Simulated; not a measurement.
# Sm2S4Be2, PBE +U: a self-consistent calculation at fixed positions

Program: an electronic-structure code (development build), plane waves with its own PAW datasets. The cell is a known structure type with other elements put in, at an estimated volume. It was generated, and needn't be a real material.

## Input

Lengths are in Å, energies in eV and positions fractional. Keys for the starting density, mixing and convergence are left out.

```yaml
crystal:
  lattice:
    - [0.0, 6.33641191, 0.0]
    - [3.65833277, 0.0, 0.0]
    - [0.0, -2.11213764, 6.73446703]
  atoms:
    - { symbol: Sm, position: [0.0, 0.5, 0.5], spin: 3.5 }
    - { symbol: Sm, position: [0.5, 0.0, 0.5], spin: 3.5 }
    - { symbol: S, position: [0.2321, 0.0, 0.6963] }
    - { symbol: S, position: [0.7321, 0.5, 0.6963] }
    - { symbol: S, position: [0.2679, 0.5, 0.3037] }
    - { symbol: S, position: [0.7679, 0.0, 0.3037] }
    - { symbol: Be, position: [0.0, 0.0, 0.0] }
    - { symbol: Be, position: [0.5, 0.5, 0.0] }
  symmetry: { detect: false, time_reversal: true }
kpoints:
  mp_grid: { grid: [3, 5, 3], shift: [0.0, 0.0, 0.0] }
magnetization:
  spin_polarized: true
scf:
  occupations: { method: tetrahedron }
hamiltonian:
  pseudopotentials: { kind: paw }
  xc: pbe
  hubbard:
    projectors: all-electron-ortho-atomic
    sites: [{ species: Sm, l: f, u_eff: 3.43 }]
basis:
  ecutwfc: 420
```

## Result

- Free energy: -20281.6483 eV per cell, -2535.2060 eV per atom (its zero depends on the PAW datasets)
- Valence electrons: 60
- k-points at the start of the run: 23
- Spin: collinear
- Total spin moment of the cell: about 12.0 μB

Electrons near each atom are the smooth valence density's integral over a sphere (radii in Å: Sm 1.40, S 1.32, Be 1.31). The spheres may overlap, only waves up to 11 Å⁻¹ are summed, and the values aren't ionic charges. The spin moments are the program's own, from other spheres that don't overlap.

| Atom | Electrons | Spin moment, μB |
|---|---|---|
| Sm 1 | 14.25 | 5.10 |
| Sm 2 | 14.25 | 5.10 |
| S 3 | 5.58 | 0.01 |
| S 4 | 5.58 | 0.00 |
| S 5 | 5.58 | 0.00 |
| S 6 | 5.58 | 0.01 |
| Be 7 | 0.98 | 0.42 |
| Be 8 | 0.98 | 0.41 |

Long-wave Fourier components of the smooth valence density, as its integral over the cell times exp(-iG·r), in electrons:

| h k l | d, Å | Re | Im |
|---|---|---|---|
| 0 0 1 | 6.734 | -31.6 | 0.00 |
| 0 0 2 | 3.367 | 10.5 | 0.00 |
| 1 1 0 | 3.130 | -15.9 | 0.00 |
| 1 -1 0 | 3.130 | -15.9 | 0.00 |
| 2 0 -1 | 3.130 | -15.9 | 0.00 |
| 1 1 -1 | 3.023 | 7.69 | 0.00 |
| 1 -1 -1 | 3.023 | 7.69 | 0.00 |
| 2 0 0 | 3.023 | 7.69 | 0.00 |
| 1 1 1 | 2.684 | 23.6 | 0.00 |
| 1 -1 1 | 2.684 | 23.6 | 0.00 |
| 2 0 -2 | 2.684 | 23.6 | 0.00 |
| 1 1 -2 | 2.493 | -9.93 | 0.00 |
| 1 -1 -2 | 2.493 | -9.93 | 0.00 |
| 2 0 1 | 2.493 | -9.93 | 0.00 |

This state isn't known to be the ground state. An open f shell has many self-consistent states, and a run often ends in a higher one.
